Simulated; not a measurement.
# F2Mg2Er2, PBE: a self-consistent calculation at fixed positions

Program: an electronic-structure code (development build), plane waves with its own PAW datasets. The cell is a known structure type with other elements put in, then strained and with its atoms displaced. It was generated, and needn't be a real material.

## Input

Lengths are in Å, energies in eV and positions fractional. Keys for the starting density, mixing and convergence are left out.

```yaml
crystal:
  lattice:
    - [3.604739, 0.055916, 0.119489]
    - [0.055916, 3.705875, 0.059967]
    - [0.217326, 0.109068, 6.497953]
  atoms:
    - { symbol: F, position: [0.72822, 0.250846, 0.009117] }
    - { symbol: F, position: [0.256885, 0.748025, 0.005488] }
    - { symbol: Mg, position: [0.242546, 0.250195, 0.647064] }
    - { symbol: Mg, position: [0.766317, 0.751124, 0.354591] }
    - { symbol: Er, position: [0.237129, 0.245089, 0.230447] }
    - { symbol: Er, position: [0.752669, 0.755014, 0.771113] }
kpoints:
  mp_grid: { grid: [5, 5, 3], shift: [0.5, 0.0, 0.5] }
magnetization:
  spin_polarized: false
scf:
  occupations: { method: fermi_dirac }
  lower_state_search: "off"
hamiltonian:
  pseudopotentials: { kind: paw }
  xc: pbe
basis:
  ecutwfc: 420
```

## Result

- Free energy: -29636.0043 eV per cell, -4939.3340 eV per atom (its zero depends on the PAW datasets)
- Energy extrapolated to zero smearing: -29635.5348 eV per cell
- Valence electrons: 78
- k-points at the start of the run: 38
- Spin: not polarised

Electrons near each atom are the smooth valence density's integral over a sphere (radii in Å: F 0.96, Mg 1.40, Er 1.40). The spheres may overlap, only waves up to 11 Å⁻¹ are summed, and the values aren't ionic charges.

| Atom | Electrons |
|---|---|
| F 1 | 6.76 |
| F 2 | 6.76 |
| Mg 3 | 9.40 |
| Mg 4 | 9.40 |
| Er 5 | 20.40 |
| Er 6 | 20.36 |

Long-wave Fourier components of the smooth valence density, as its integral over the cell times exp(-iG·r), in electrons:

| h k l | d, Å | Re | Im |
|---|---|---|---|
| 0 0 1 | 6.485 | 7.04 | -0.56 |
| 0 1 0 | 3.703 | 0.98 | -0.02 |
| 1 0 0 | 3.598 | 1.69 | -0.05 |
| 0 1 1 | 3.260 | -18.9 | 0.06 |
| 0 0 2 | 3.242 | -22.3 | -0.69 |
| 1 0 1 | 3.238 | -20.1 | -1.19 |
| 0 1 -1 | 3.173 | 18.5 | 0.12 |
| 1 0 -1 | 3.062 | 16.3 | 1.25 |
| 1 1 0 | 2.619 | -29.5 | 0.09 |
| 1 -1 0 | 2.544 | 29.0 | 0.11 |
| 1 0 2 | 2.491 | -21.1 | 0.35 |
| 1 1 1 | 2.490 | 13.0 | -0.42 |
| 0 1 2 | 2.478 | -20.0 | 0.29 |
| 0 1 -2 | 2.402 | 17.9 | 0.15 |

This state isn't known to be the ground state.
